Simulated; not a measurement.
# Ni2Te4, PBE0: a self-consistent calculation at fixed positions

Program: an electronic-structure code (development build), plane waves with its own PAW datasets. The cell is a known structure type with other elements put in, then strained and with its atoms displaced. It was generated, and needn't be a real material.

## Input

Lengths are in Å, energies in eV and positions fractional. Keys for the starting density, mixing and convergence are left out.

```yaml
crystal:
  lattice:
    - [6.198442, 0.080246, -0.180557]
    - [0.080246, 6.175431, 0.0067]
    - [-0.119719, 0.004442, 4.124314]
  atoms:
    - { symbol: Ni, position: [0.958581, 0.98905, 0.965144] }
    - { symbol: Ni, position: [0.499128, 0.513016, 0.470865] }
    - { symbol: Te, position: [0.335138, 0.32323, 0.958102] }
    - { symbol: Te, position: [0.186434, 0.794638, 0.488799] }
    - { symbol: Te, position: [0.687427, 0.713766, 0.990707] }
    - { symbol: Te, position: [0.806413, 0.229652, 0.534972] }
kpoints:
  mp_grid: { grid: [2, 2, 3], shift: [0, 0, 0] }
magnetization:
  spin_polarized: false
scf:
  occupations: { method: gaussian, width: 0.0439 }
hamiltonian:
  pseudopotentials: { kind: paw }
  xc: pbe0
basis:
  ecutwfc: 420
```

## Result

The hybrid ran on the mesh above. Its free energy and density were then corrected to a 3×3×5 mesh, by adding the change that a PBE run showed between the two meshes.

- Free energy: -39608.7586 eV per cell, -6601.4598 eV per atom (its zero depends on the PAW datasets)
- Valence electrons: 100
- k-points at the start of the run: 8
- Spin: not polarised

Electrons near each atom are the smooth valence density's integral over a sphere (radii in Å: Ni 1.38, Te 1.40). The spheres may overlap, only waves up to 11 Å⁻¹ are summed, and the values aren't ionic charges.

| Atom | Electrons |
|---|---|
| Ni 1 | 17.62 |
| Ni 2 | 17.75 |
| Te 3 | 13.97 |
| Te 4 | 13.97 |
| Te 5 | 14.02 |
| Te 6 | 14.00 |

Long-wave Fourier components of the smooth valence density, as its integral over the cell times exp(-iG·r), in electrons:

| h k l | d, Å | Re | Im |
|---|---|---|---|
| 1 0 0 | 6.189 | -2.71 | 5.30 |
| 0 1 0 | 6.174 | -3.63 | 3.19 |
| 1 1 0 | 4.429 | 37.7 | 5.73 |
| 1 -1 0 | 4.315 | 34.4 | 3.40 |
| 0 0 1 | 4.119 | -0.22 | 5.98 |
| 1 0 -1 | 3.525 | 13.0 | 0.18 |
| 0 1 1 | 3.432 | 22.1 | 5.54 |
| 0 1 -1 | 3.421 | 12.5 | -3.52 |
| 1 0 1 | 3.341 | 9.40 | 9.22 |
| 2 0 0 | 3.095 | 0.62 | 8.09 |
| 0 2 0 | 3.087 | -4.28 | 5.74 |
| 1 1 -1 | 3.077 | -29.6 | 8.69 |
| 1 -1 -1 | 3.045 | 35.2 | 1.77 |
| 1 1 1 | 2.959 | -33.3 | 8.27 |

This state isn't known to be the ground state.
